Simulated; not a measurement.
# PbBiCd2Br2Se4, PBE: a self-consistent calculation at fixed positions

Program: an electronic-structure code (development build), plane waves with its own PAW datasets. The cell is a crystal's, with a point defect. It was generated, and needn't be a real material.

## Input

Lengths are in Å, energies in eV and positions fractional. Keys for the starting density, mixing and convergence are left out.

```yaml
crystal:
  lattice:
    - [0.007957, 4.013602, -0.008722]
    - [6.525762, -1.993932, 0.006855]
    - [0.176425, 0.021187, -9.664848]
  atoms:
    - { symbol: Pb, position: [0.255123, 0.562227, 0.298089] }
    - { symbol: Bi, position: [0.684002, 0.445279, 0.701895] }
    - { symbol: Cd, position: [0.013324, 0.000203, 0.504468] }
    - { symbol: Cd, position: [0.984131, 0.999311, 0.004301] }
    - { symbol: Br, position: [0.645885, 0.286866, 0.069886] }
    - { symbol: Br, position: [0.389416, 0.737564, 0.942265] }
    - { symbol: Se, position: [0.905186, 0.850215, 0.260021] }
    - { symbol: Se, position: [0.111938, 0.148073, 0.74442] }
    - { symbol: Se, position: [0.308307, 0.688503, 0.541586] }
    - { symbol: Se, position: [0.617924, 0.279985, 0.435926] }
kpoints:
  mp_grid: { grid: [5, 3, 2], shift: [0.0, 0.5, 0.5] }
magnetization:
  spin_polarized: false
scf:
  occupations: { method: gaussian, width: 0.0113 }
  lower_state_search: "off"
hamiltonian:
  pseudopotentials: { kind: paw }
  xc: pbe
basis:
  ecutwfc: 420
```

## Result

- Free energy: -68258.1394 eV per cell, -6825.8139 eV per atom (its zero depends on the PAW datasets)
- Energy extrapolated to zero smearing: -68258.1391 eV per cell
- Valence electrons: 147
- k-points at the start of the run: 15
- Spin: not polarised

Electrons near each atom are the smooth valence density's integral over a sphere (radii in Å: Pb 1.40, Bi 1.40, Cd 1.40, Br 1.40, Se 1.40). The spheres may overlap, only waves up to 11 Å⁻¹ are summed, and the values aren't ionic charges.

| Atom | Electrons |
|---|---|
| Pb 1 | 12.04 |
| Bi 2 | 12.70 |
| Cd 3 | 18.81 |
| Cd 4 | 18.71 |
| Br 5 | 6.06 |
| Br 6 | 6.12 |
| Se 7 | 15.05 |
| Se 8 | 15.11 |
| Se 9 | 15.12 |
| Se 10 | 14.97 |

Long-wave Fourier components of the smooth valence density, as its integral over the cell times exp(-iG·r), in electrons:

| h k l | d, Å | Re | Im |
|---|---|---|---|
| 0 0 1 | 9.665 | -26.5 | -1.62 |
| 0 1 0 | 6.529 | 20.5 | -0.27 |
| 0 1 1 | 5.455 | 29.1 | -0.53 |
| 0 1 -1 | 5.366 | -5.95 | 0.67 |
| 0 0 2 | 4.832 | 16.8 | 0.95 |
| 0 1 2 | 3.918 | 27.1 | 2.19 |
| 0 1 -2 | 3.851 | 21.1 | 1.59 |
| 1 0 0 | 3.841 | 26.9 | -3.77 |
| 1 -1 0 | 3.832 | 31.2 | -4.16 |
| 1 0 1 | 3.581 | 14.2 | 4.81 |
| 1 -1 -1 | 3.564 | 8.28 | 0.40 |
| 1 -1 1 | 3.561 | 11.0 | 9.17 |
| 1 0 -1 | 3.558 | 1.27 | 8.21 |
| 0 2 0 | 3.264 | 8.68 | -3.09 |

This state isn't known to be the ground state.
